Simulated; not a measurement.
# Ba2CoMoO6, PBE +U: a self-consistent calculation at fixed positions

Program: an electronic-structure code (development build), plane waves with its own PAW datasets. The cell is a known structure type with other elements put in, then strained and with its atoms displaced. It was generated, and needn't be a real material.

## Input

Lengths are in Å, energies in eV and positions fractional. Keys for the starting density, mixing and convergence are left out.

```yaml
crystal:
  lattice:
    - [-0.045344, 3.963401, 4.038174]
    - [4.001385, -0.056048, 4.048878]
    - [3.993136, 3.965855, -0.047799]
  atoms:
    - { symbol: Ba, position: [0.263267, 0.250193, 0.240265], spin: 0.0 }
    - { symbol: Ba, position: [0.763389, 0.756076, 0.731306], spin: 0.0 }
    - { symbol: Co, position: [0.006828, 0.005964, 0.997525], spin: 3.0 }
    - { symbol: Mo, position: [0.506176, 0.490639, 0.50476], spin: 2.0 }
    - { symbol: O, position: [0.735008, 0.261982, 0.265242], spin: 0.0 }
    - { symbol: O, position: [0.270468, 0.732425, 0.260093], spin: 0.0 }
    - { symbol: O, position: [0.262321, 0.737624, 0.742804], spin: 0.0 }
    - { symbol: O, position: [0.742857, 0.266772, 0.741351], spin: 0.0 }
    - { symbol: O, position: [0.269645, 0.253559, 0.731441], spin: 0.0 }
    - { symbol: O, position: [0.739263, 0.750018, 0.250765], spin: 0.0 }
kpoints:
  mp_grid: { grid: [4, 4, 4], shift: [0.0, 0.0, 0.0] }
magnetization:
  spin_polarized: true
scf:
  occupations: { method: fermi_dirac, width: 0.0651 }
hamiltonian:
  pseudopotentials: { kind: paw }
  xc: pbe
  hubbard:
    projectors: all-electron-ortho-atomic
    sites:
      - { species: Co, l: d, u_eff: 6.52 }
      - { species: Mo, l: d, u_eff: 0.85 }
      - { species: O, l: p, u_eff: 0.0 }
    v: [{ species: [Co, O], l: [d, p], v: 1.01, r_cut: 2.492 }]
basis:
  ecutwfc: 420
```

## Result

- Free energy: -25390.7182 eV per cell, -2539.0718 eV per atom (its zero depends on the PAW datasets)
- Energy extrapolated to zero smearing: -25390.7182 eV per cell
- Valence electrons: 87
- k-points at the start of the run: 36
- Spin: collinear
- Total spin moment of the cell: about 3.0 μB

Electrons near each atom are the smooth valence density's integral over a sphere (radii in Å: Ba 1.40, Co 1.39, Mo 1.40, O 0.95). The spheres may overlap, only waves up to 11 Å⁻¹ are summed, and the values aren't ionic charges. The spin moments are the program's own, from other spheres that don't overlap.

| Atom | Electrons | Spin moment, μB |
|---|---|---|
| Ba 1 | 7.42 | 0.00 |
| Ba 2 | 7.42 | 0.00 |
| Co 3 | 16.43 | 2.60 |
| Mo 4 | 13.73 | 0.03 |
| O 5 | 5.75 | 0.03 |
| O 6 | 5.73 | 0.03 |
| O 7 | 5.72 | 0.03 |
| O 8 | 5.75 | 0.03 |
| O 9 | 5.74 | 0.03 |
| O 10 | 5.69 | 0.03 |

Long-wave Fourier components of the smooth valence density, as its integral over the cell times exp(-iG·r), in electrons:

| h k l | d, Å | Re | Im |
|---|---|---|---|
| 0 1 0 | 4.678 | 2.33 | -1.09 |
| 0 0 1 | 4.665 | 1.82 | 0.46 |
| 1 0 0 | 4.662 | 1.31 | -0.17 |
| 1 1 1 | 4.592 | 2.78 | -0.79 |
| 1 1 0 | 4.067 | 23.3 | 0.28 |
| 0 1 1 | 4.019 | 23.4 | -0.08 |
| 1 0 1 | 3.992 | 23.3 | -0.50 |
| 1 0 -1 | 2.872 | 16.9 | -1.75 |
| 0 1 -1 | 2.870 | 16.9 | 0.07 |
| 1 -1 0 | 2.852 | 16.9 | -0.98 |
| 1 2 1 | 2.846 | 16.7 | -1.38 |
| 2 1 1 | 2.828 | 16.6 | -1.47 |
| 1 1 2 | 2.814 | 16.5 | 0.98 |
| 1 1 -1 | 2.459 | 5.37 | -1.54 |

This state isn't known to be the ground state.
